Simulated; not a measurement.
# Li6Sn2Cu2AuSb, revPBE: a self-consistent calculation at fixed positions

Program: an electronic-structure code (development build), plane waves with its own PAW datasets. The cell is a stack of two films. It was generated, and needn't be a real material.

## Input

Lengths are in Å, energies in eV and positions fractional. Keys for the starting density, mixing and convergence are left out.

```yaml
crystal:
  lattice:
    - [4.512754, -0.01127, -0.094422]
    - [2.266137, -4.032011, -0.120315]
    - [-0.245913, 0.219848, 11.880213]
  atoms:
    - { symbol: Li, position: [0.449676, 0.462538, 0.263618] }
    - { symbol: Li, position: [0.058125, 0.201789, 0.5553] }
    - { symbol: Sn, position: [0.071959, 0.165491, 0.123833] }
    - { symbol: Sn, position: [0.752768, 0.864043, 0.410779] }
    - { symbol: Cu, position: [0.759852, 0.838335, 0.171063] }
    - { symbol: Cu, position: [0.440871, 0.461632, 0.494033] }
    - { symbol: Li, position: [0.426889, 0.525302, 0.026077] }
    - { symbol: Li, position: [0.148892, 0.133884, 0.346285] }
    - { symbol: Au, position: [0.553338, 0.365993, 0.858587] }
    - { symbol: Li, position: [0.224548, 0.033622, 0.770609] }
    - { symbol: Sb, position: [0.967578, 0.690447, 0.94685] }
    - { symbol: Li, position: [0.914245, 0.704319, 0.687909] }
kpoints:
  mp_grid: { grid: [5, 5, 2], shift: [0.5, 0.5, 0.5] }
magnetization:
  spin_polarized: false
scf:
  occupations: { method: fermi_dirac }
  lower_state_search: "off"
hamiltonian:
  pseudopotentials: { kind: paw }
  xc: revpbe
basis:
  ecutwfc: 420
```

## Result

- Free energy: -46199.8207 eV per cell, -3849.9851 eV per atom (its zero depends on the PAW datasets)
- Energy extrapolated to zero smearing: -46199.7536 eV per cell
- Valence electrons: 118
- k-points at the start of the run: 25
- Spin: not polarised

Electrons near each atom are the smooth valence density's integral over a sphere (radii in Å: Li 1.40, Sn 1.40, Cu 1.40, Au 1.40, Sb 1.40). The spheres may overlap, only waves up to 11 Å⁻¹ are summed, and the values aren't ionic charges.

| Atom | Electrons |
|---|---|
| Li 1 | 2.69 |
| Li 2 | 2.68 |
| Sn 3 | 12.33 |
| Sn 4 | 12.29 |
| Cu 5 | 18.46 |
| Cu 6 | 18.32 |
| Li 7 | 4.13 |
| Li 8 | 2.91 |
| Au 9 | 17.96 |
| Li 10 | 2.57 |
| Sb 11 | 13.28 |
| Li 12 | 2.46 |

Long-wave Fourier components of the smooth valence density, as its integral over the cell times exp(-iG·r), in electrons:

| h k l | d, Å | Re | Im |
|---|---|---|---|
| 0 0 1 | 11.867 | 11.2 | -13.9 |
| 0 0 2 | 5.933 | 16.7 | 8.96 |
| 0 1 0 | 4.024 | -9.77 | 5.95 |
| 0 0 3 | 3.955 | -40.2 | -2.40 |
| 1 1 0 | 3.941 | 1.72 | 28.2 |
| 1 0 0 | 3.928 | -6.54 | 17.6 |
| 0 1 -1 | 3.854 | -7.02 | 22.5 |
| 1 1 -1 | 3.802 | -5.44 | -20.3 |
| 0 1 1 | 3.769 | 17.5 | -16.1 |
| 1 0 -1 | 3.749 | 7.05 | 16.5 |
| 1 0 1 | 3.709 | 28.5 | -2.31 |
| 1 1 1 | 3.681 | -9.54 | 16.5 |
| 0 1 -2 | 3.389 | -22.0 | 15.8 |
| 1 1 -2 | 3.368 | 27.9 | -1.51 |

This state isn't known to be the ground state.
